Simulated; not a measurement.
# ClLuMg4Sb2, r2SCAN: a self-consistent calculation at fixed positions

Program: an electronic-structure code (development build), plane waves with its own PAW datasets. The cell is a known structure type with other elements put in, at an estimated volume. It was generated, and needn't be a real material.

## Input

Lengths are in Å, energies in eV and positions fractional. Keys for the starting density, mixing and convergence are left out.

```yaml
crystal:
  lattice:
    - [4.038769, 0.0, 0.0]
    - [0.0, 4.038769, 0.0]
    - [0.0, 0.0, 9.355341]
  atoms:
    - { symbol: Cl, position: [0.0, 0.0, 0.5] }
    - { symbol: Lu, position: [0.0, 0.0, 0.0] }
    - { symbol: Mg, position: [0.5, 0.0, 0.848] }
    - { symbol: Mg, position: [0.0, 0.5, 0.848] }
    - { symbol: Mg, position: [0.5, 0.0, 0.152] }
    - { symbol: Mg, position: [0.0, 0.5, 0.152] }
    - { symbol: Sb, position: [0.5, 0.5, 0.7193] }
    - { symbol: Sb, position: [0.5, 0.5, 0.2807] }
kpoints:
  mp_grid: { grid: [5, 5, 2], shift: [0.5, 0.5, 0.0] }
magnetization:
  spin_polarized: false
scf:
  occupations: { method: fermi_dirac, width: 0.0906 }
  lower_state_search: "off"
hamiltonian:
  pseudopotentials: { kind: paw }
  xc: r2scan
basis:
  ecutwfc: 500
```

## Result

- Free energy: -36517.2382 eV per cell, -4564.6548 eV per atom (its zero depends on the PAW datasets)
- Energy extrapolated to zero smearing: -36517.1896 eV per cell
- Valence electrons: 102
- k-points at the start of the run: 12
- Spin: not polarised

Electrons near each atom are the smooth valence density's integral over a sphere (radii in Å: Cl 1.28, Lu 1.40, Mg 1.40, Sb 1.40). The spheres may overlap, only waves up to 11 Å⁻¹ are summed, and the values aren't ionic charges.

| Atom | Electrons |
|---|---|
| Cl 1 | 6.13 |
| Lu 2 | 23.74 |
| Mg 3 | 9.93 |
| Mg 4 | 9.93 |
| Mg 5 | 9.93 |
| Mg 6 | 9.93 |
| Sb 7 | 13.50 |
| Sb 8 | 13.50 |

Long-wave Fourier components of the smooth valence density, as its integral over the cell times exp(-iG·r), in electrons:

| h k l | d, Å | Re | Im |
|---|---|---|---|
| 0 0 1 | 9.355 | 33.8 | 0.00 |
| 0 0 2 | 4.678 | -6.43 | 0.00 |
| 0 1 0 | 4.039 | 2.99 | 0.00 |
| 1 0 0 | 4.039 | 2.99 | 0.00 |
| 0 1 1 | 3.708 | 18.5 | 0.00 |
| 0 1 -1 | 3.708 | 18.5 | 0.00 |
| 1 0 1 | 3.708 | 18.5 | 0.00 |
| 1 0 -1 | 3.708 | 18.5 | 0.00 |
| 0 0 3 | 3.118 | -4.09 | 0.00 |
| 0 1 2 | 3.057 | 37.8 | 0.00 |
| 0 1 -2 | 3.057 | 37.8 | 0.00 |
| 1 0 2 | 3.057 | 37.8 | 0.00 |
| 1 0 -2 | 3.057 | 37.8 | 0.00 |
| 1 1 0 | 2.856 | 9.23 | 0.00 |

This state isn't known to be the ground state.
